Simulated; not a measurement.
# Ho2BaNiO5, PBE: a self-consistent calculation at fixed positions

Program: an electronic-structure code (development build), plane waves with its own PAW datasets. The cell is a slab in vacuum. It was generated, and needn't be a real material.

## Input

Lengths are in Å, energies in eV and positions fractional. Keys for the starting density, mixing and convergence are left out.

```yaml
crystal:
  lattice:
    - [3.721108, 0.0, 0.0]
    - [0.004787, -5.668837, 0.0]
    - [0.0, 0.0, 20.90278198]
  atoms:
    - { symbol: Ho, position: [0.155268, 0.580484, 0.56029925], spin: 4.0 }
    - { symbol: Ho, position: [0.580773, 0.076998, 0.52140898], spin: 4.0 }
    - { symbol: Ba, position: [0.559529, 0.572359, 0.40664444] }
    - { symbol: Ni, position: [0.069458, 0.090741, 0.40672155], spin: 2.0 }
    - { symbol: O, position: [0.51954, 0.813838, 0.59335556] }
    - { symbol: O, position: [0.538457, 0.314117, 0.59251656] }
    - { symbol: O, position: [0.020767, 0.837437, 0.4865451] }
    - { symbol: O, position: [0.096951, 0.343447, 0.46973111] }
    - { symbol: O, position: [0.566563, 0.0872, 0.40955113] }
kpoints:
  mp_grid: { grid: [5, 3, 1], shift: [0.0, 0.5, 0.0] }
magnetization:
  spin_polarized: true
scf:
  occupations: { method: fermi_dirac }
hamiltonian:
  pseudopotentials: { kind: paw }
  xc: pbe
efield:
  axis: 3
  dipole_correction: true
basis:
  ecutwfc: 420
```

## Result

- Free energy: -37271.4742 eV per cell, -4141.2749 eV per atom (its zero depends on the PAW datasets)
- Energy extrapolated to zero smearing: -37271.3878 eV per cell
- Valence electrons: 100
- k-points at the start of the run: 8
- Spin: collinear
- Total spin moment of the cell: about 10.0 μB

Electrons near each atom are the smooth valence density's integral over a sphere (radii in Å: Ho 1.40, Ba 1.40, Ni 1.38, O 0.95). The spheres may overlap, only waves up to 11 Å⁻¹ are summed, and the values aren't ionic charges. The spin moments are the program's own, from other spheres that don't overlap.

| Atom | Electrons | Spin moment, μB |
|---|---|---|
| Ho 1 | 19.14 | 3.86 |
| Ho 2 | 19.22 | 3.87 |
| Ba 3 | 7.41 | 0.00 |
| Ni 4 | 18.12 | 1.01 |
| O 5 | 5.66 | 0.18 |
| O 6 | 5.64 | 0.19 |
| O 7 | 5.68 | 0.12 |
| O 8 | 5.67 | 0.15 |
| O 9 | 5.69 | 0.16 |

Long-wave Fourier components of the smooth valence density, as its integral over the cell times exp(-iG·r), in electrons:

| h k l | d, Å | Re | Im |
|---|---|---|---|
| 0 0 1 | 20.903 | -89.6 | -2.97 |
| 0 0 2 | 10.451 | 62.4 | 2.97 |
| 0 0 3 | 6.968 | -28.2 | 1.13 |
| 0 1 0 | 5.669 | 12.5 | -8.37 |
| 0 1 1 | 5.471 | -18.8 | -2.75 |
| 0 1 -1 | 5.471 | -4.00 | 17.4 |
| 0 0 4 | 5.226 | -2.00 | -8.14 |
| 0 1 2 | 4.983 | 21.1 | 12.3 |
| 0 1 -2 | 4.983 | -3.98 | -21.7 |
| 0 1 3 | 4.397 | -19.2 | -17.2 |
| 0 1 -3 | 4.397 | 8.71 | 20.1 |
| 0 0 5 | 4.181 | 20.3 | 15.3 |
| 0 1 4 | 3.842 | 14.4 | 15.6 |
| 0 1 -4 | 3.842 | -8.43 | -13.5 |

This state isn't known to be the ground state. An open f shell has many self-consistent states, and a run often ends in a higher one.
